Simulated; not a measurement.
# Sr2NBr, r2SCAN: a self-consistent calculation at fixed positions

Program: an electronic-structure code (development build), plane waves with its own PAW datasets. The cell is strained, with displaced atoms. It was generated, and needn't be a real material.

## Input

Lengths are in Å, energies in eV and positions fractional. Keys for the starting density, mixing and convergence are left out.

```yaml
crystal:
  lattice:
    - [3.974443, 0.002383, 0.027129]
    - [-1.985158, 3.394141, -0.018225]
    - [0.048843, -2.273514, 7.321891]
  atoms:
    - { symbol: Sr, position: [0.237349, 0.442737, 0.67814] }
    - { symbol: Sr, position: [0.79797, 0.573057, 0.327217] }
    - { symbol: "N", position: [0.495996, 0.010717, 0.502996] }
    - { symbol: Br, position: [0.027076, 0.00651, 0.010471] }
kpoints:
  mp_grid: { grid: [5, 6, 3], shift: [0.0, 0.0, 0.0] }
magnetization:
  spin_polarized: false
scf:
  occupations: { method: fermi_dirac, width: 0.0255 }
  lower_state_search: "off"
hamiltonian:
  pseudopotentials: { kind: paw }
  xc: r2scan
basis:
  ecutwfc: 500
```

## Result

- Free energy: -10293.9193 eV per cell, -2573.4798 eV per atom (its zero depends on the PAW datasets)
- Energy extrapolated to zero smearing: -10293.9193 eV per cell
- Valence electrons: 32
- k-points at the start of the run: 46
- Spin: not polarised

Electrons near each atom are the smooth valence density's integral over a sphere (radii in Å: Sr 1.40, N 1.02, Br 1.40). The spheres may overlap, only waves up to 11 Å⁻¹ are summed, and the values aren't ionic charges.

| Atom | Electrons |
|---|---|
| Sr 1 | 8.12 |
| Sr 2 | 8.12 |
| N 3 | 4.73 |
| Br 4 | 6.16 |

Long-wave Fourier components of the smooth valence density, as the integral over the cell of the density times exp(-iG·r), in electrons:

| h k l | d, Å | Re | Im |
|---|---|---|---|
| 0 0 1 | 7.318 | -6.54 | -0.19 |
| 0 0 2 | 3.659 | 1.38 | -0.46 |
| 1 0 0 | 3.396 | 1.47 | -0.94 |
| 1 -1 0 | 3.380 | 1.79 | -0.98 |
| 0 1 -1 | 3.357 | 0.12 | 0.26 |
| 1 -1 1 | 3.285 | -2.75 | 0.40 |
| 1 0 -1 | 3.266 | -2.61 | 0.74 |
| 0 1 0 | 3.241 | -2.18 | 0.07 |
| 1 0 1 | 2.924 | 13.4 | -1.52 |
| 0 1 -2 | 2.891 | 13.9 | 0.02 |
| 1 -1 -1 | 2.890 | 13.1 | -0.06 |
| 1 -1 2 | 2.720 | 4.45 | -1.29 |
| 1 0 -2 | 2.690 | 4.61 | -0.70 |
| 0 1 1 | 2.682 | 5.33 | -0.39 |

This state isn't known to be the ground state.
